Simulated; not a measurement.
# RbLaO2, PBE: a self-consistent calculation at fixed positions

Program: an electronic-structure code (development build), plane waves with its own PAW datasets. The cell is a known structure type with other elements put in, at an estimated volume. It was generated, and needn't be a real material.

## Input

Lengths are in Å, energies in eV and positions fractional. Keys for the starting density, mixing and convergence are left out.

```yaml
crystal:
  lattice:
    - [3.776122, 0.0, 0.0]
    - [-1.888061, 3.270224, 0.0]
    - [-1.888061, 1.090075, 6.364981]
  atoms:
    - { symbol: Rb, position: [0.0, 0.0, 0.0] }
    - { symbol: La, position: [0.5, 0.5, 0.5] }
    - { symbol: O, position: [0.24, 0.76, 0.72] }
    - { symbol: O, position: [0.76, 0.24, 0.28] }
kpoints:
  mp_grid: { grid: [6, 6, 3], shift: [0.0, 0.0, 0.5] }
magnetization:
  spin_polarized: false
scf:
  occupations: { method: fermi_dirac }
  lower_state_search: "off"
hamiltonian:
  pseudopotentials: { kind: paw }
  xc: pbe
basis:
  ecutwfc: 420
```

## Result

- Free energy: -10657.1715 eV per cell, -2664.2929 eV per atom (its zero depends on the PAW datasets)
- Energy extrapolated to zero smearing: -10657.1715 eV per cell
- Valence electrons: 32
- k-points at the start of the run: 34
- Spin: not polarised

Electrons near each atom are the smooth valence density's integral over a sphere (radii in Å: Rb 1.40, La 1.40, O 0.95). The spheres may overlap, only waves up to 11 Å⁻¹ are summed, and the values aren't ionic charges.

| Atom | Electrons |
|---|---|
| Rb 1 | 7.54 |
| La 2 | 8.17 |
| O 3 | 5.58 |
| O 4 | 5.58 |

Long-wave Fourier components of the smooth valence density, as its integral over the cell times exp(-iG·r), in electrons:

| h k l | d, Å | Re | Im |
|---|---|---|---|
| 0 0 1 | 6.365 | -3.25 | 0.00 |
| 0 1 0 | 3.223 | 0.70 | 0.00 |
| 1 0 0 | 3.223 | 0.70 | 0.00 |
| 1 -1 -1 | 3.223 | 0.70 | 0.00 |
| 0 0 2 | 3.183 | 0.13 | 0.00 |
| 0 1 1 | 3.094 | -0.69 | 0.00 |
| 1 0 -1 | 3.094 | -0.69 | 0.00 |
| 1 -1 0 | 3.094 | -0.69 | 0.00 |
| 0 1 -1 | 2.698 | 15.2 | 0.00 |
| 1 0 1 | 2.698 | 15.2 | 0.00 |
| 1 -1 -2 | 2.698 | 15.2 | 0.00 |
| 0 1 2 | 2.484 | 2.75 | 0.00 |
| 1 0 -2 | 2.484 | 2.75 | 0.00 |
| 1 -1 1 | 2.484 | 2.75 | 0.00 |

This state isn't known to be the ground state.
